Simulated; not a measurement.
# SrO6GeTe, r2SCAN with spin-orbit coupling: a self-consistent calculation at fixed positions

Program: an electronic-structure code (development build), plane waves with its own PAW datasets. The cell is strained, with displaced atoms. It was generated, and needn't be a real material.

## Input

Lengths are in Å, energies in eV and positions fractional. Keys for the starting density, mixing and convergence are left out.

```yaml
crystal:
  lattice:
    - [2.537461, 4.414923, 0.000965]
    - [-2.566506, 4.431692, -0.094442]
    - [0.101777, -0.057573, 5.373032]
  atoms:
    - { symbol: Sr, position: [0.985789, 0.996222, 0.981248] }
    - { symbol: O, position: [0.378533, 0.64061, 0.314119] }
    - { symbol: O, position: [0.023168, 0.371144, 0.293203] }
    - { symbol: O, position: [0.633578, 0.942914, 0.294467] }
    - { symbol: O, position: [0.032743, 0.604928, 0.719817] }
    - { symbol: O, position: [0.666684, 0.35552, 0.693108] }
    - { symbol: O, position: [0.362112, 0.986642, 0.695007] }
    - { symbol: Ge, position: [0.657119, 0.681477, 0.481444] }
    - { symbol: Te, position: [0.338058, 0.371863, 0.496598] }
kpoints:
  mp_grid: { grid: [4, 4, 4], shift: [0.5, 0.0, 0.0] }
magnetization:
  noncollinear: true
  spin_orbit: true
scf:
  occupations: { method: fermi_dirac }
hamiltonian:
  pseudopotentials: { kind: paw_fr }
  xc: r2scan
basis:
  ecutwfc: 500
```

## Result

- Free energy: -18245.3819 eV per cell, -2027.2647 eV per atom (its zero depends on the PAW datasets)
- Energy extrapolated to zero smearing: -18245.3819 eV per cell
- Valence electrons: 76
- k-points at the start of the run: 32
- Spin: spinor wavefunctions, with every site's spin moment under 0.01 μB

Electrons near each atom are the smooth valence density's integral over a sphere (radii in Å: Sr 1.40, O 0.95, Ge 1.40, Te 1.40). The spheres may overlap, only waves up to 11 Å⁻¹ are summed, and the values aren't ionic charges.

| Atom | Electrons |
|---|---|
| Sr 1 | 8.08 |
| O 2 | 5.94 |
| O 3 | 5.76 |
| O 4 | 5.85 |
| O 5 | 5.84 |
| O 6 | 5.75 |
| O 7 | 5.70 |
| Ge 8 | 14.86 |
| Te 9 | 15.23 |

Long-wave Fourier components of the smooth valence density, as the integral over the cell of the density times exp(-iG·r), in electrons:

| h k l | d, Å | Re | Im |
|---|---|---|---|
| 0 0 1 | 5.369 | -27.3 | -0.61 |
| 0 1 0 | 4.430 | -10.3 | 3.54 |
| 1 1 0 | 4.423 | -7.29 | 0.04 |
| 1 0 0 | 4.408 | -8.71 | -1.09 |
| 0 1 -1 | 3.492 | 14.7 | -3.00 |
| 1 1 -1 | 3.450 | 14.7 | -2.81 |
| 1 0 1 | 3.444 | 19.2 | 3.65 |
| 1 1 1 | 3.379 | 11.7 | 4.17 |
| 1 0 -1 | 3.371 | 16.9 | -1.39 |
| 0 1 1 | 3.347 | 20.0 | -1.18 |
| 0 0 2 | 2.685 | 0.73 | 3.81 |
| 1 2 0 | 2.559 | 8.66 | -6.89 |
| 1 -1 0 | 2.551 | 8.06 | 6.03 |
| 2 1 0 | 2.546 | 9.75 | 1.52 |

This state isn't known to be the ground state.
